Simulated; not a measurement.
# DyS2Rb, PBE: a self-consistent calculation at fixed positions

Program: an electronic-structure code (development build), plane waves with its own PAW datasets. The cell is strained, with displaced atoms. It was generated, and needn't be a real material.

## Input

Lengths are in Å, energies in eV and positions fractional. Keys for the starting density, mixing and convergence are left out.

```yaml
crystal:
  lattice:
    - [2.09565, 3.583746, -0.053922]
    - [-1.847727, 3.440608, -0.022386]
    - [-0.141894, -2.424229, 7.460331]
  atoms:
    - { symbol: Dy, position: [0.514301, 0.532854, 0.521528] }
    - { symbol: S, position: [0.242211, 0.212623, 0.695964] }
    - { symbol: S, position: [0.757253, 0.73117, 0.313866] }
    - { symbol: Rb, position: [0.051844, 0.957972, 0.002731] }
kpoints:
  mp_grid: { grid: [5, 6, 3], shift: [0.0, 0.0, 0.5] }
magnetization:
  spin_polarized: false
scf:
  occupations: { method: fermi_dirac }
  lower_state_search: "off"
hamiltonian:
  pseudopotentials: { kind: paw }
  xc: pbe
basis:
  ecutwfc: 420
```

## Result

- Free energy: -15679.5949 eV per cell, -3919.8987 eV per atom (its zero depends on the PAW datasets)
- Energy extrapolated to zero smearing: -15679.2233 eV per cell
- Valence electrons: 41
- k-points at the start of the run: 46
- Spin: not polarised

Electrons near each atom are the smooth valence density's integral over a sphere (radii in Å: Dy 1.40, S 1.32, Rb 1.40). The spheres may overlap, only waves up to 11 Å⁻¹ are summed, and the values aren't ionic charges.

| Atom | Electrons |
|---|---|
| Dy 1 | 17.98 |
| S 2 | 5.48 |
| S 3 | 5.36 |
| Rb 4 | 7.50 |

Long-wave Fourier components of the smooth valence density, as the integral over the cell of the density times exp(-iG·r), in electrons:

| h k l | d, Å | Re | Im |
|---|---|---|---|
| 0 0 1 | 7.433 | -14.2 | 2.41 |
| 0 0 2 | 3.716 | 13.7 | -3.71 |
| 1 0 0 | 3.484 | -8.81 | -0.35 |
| 1 1 -1 | 3.474 | -6.99 | 2.41 |
| 1 0 -1 | 3.398 | 12.1 | -1.06 |
| 1 1 0 | 3.323 | 11.4 | -5.39 |
| 0 1 0 | 3.296 | -8.21 | 4.05 |
| 0 1 -1 | 3.190 | 11.9 | -0.88 |
| 1 1 -2 | 2.996 | 21.0 | 0.59 |
| 1 0 1 | 2.957 | 20.9 | -4.31 |
| 0 1 1 | 2.863 | 19.7 | -2.45 |
| 1 0 -2 | 2.806 | -5.16 | -3.05 |
| 1 1 1 | 2.728 | -5.02 | 4.97 |
| 0 1 -2 | 2.666 | -5.61 | 0.95 |

This state isn't known to be the ground state. Spin polarisation was switched off, and a magnetic state may lie much lower.
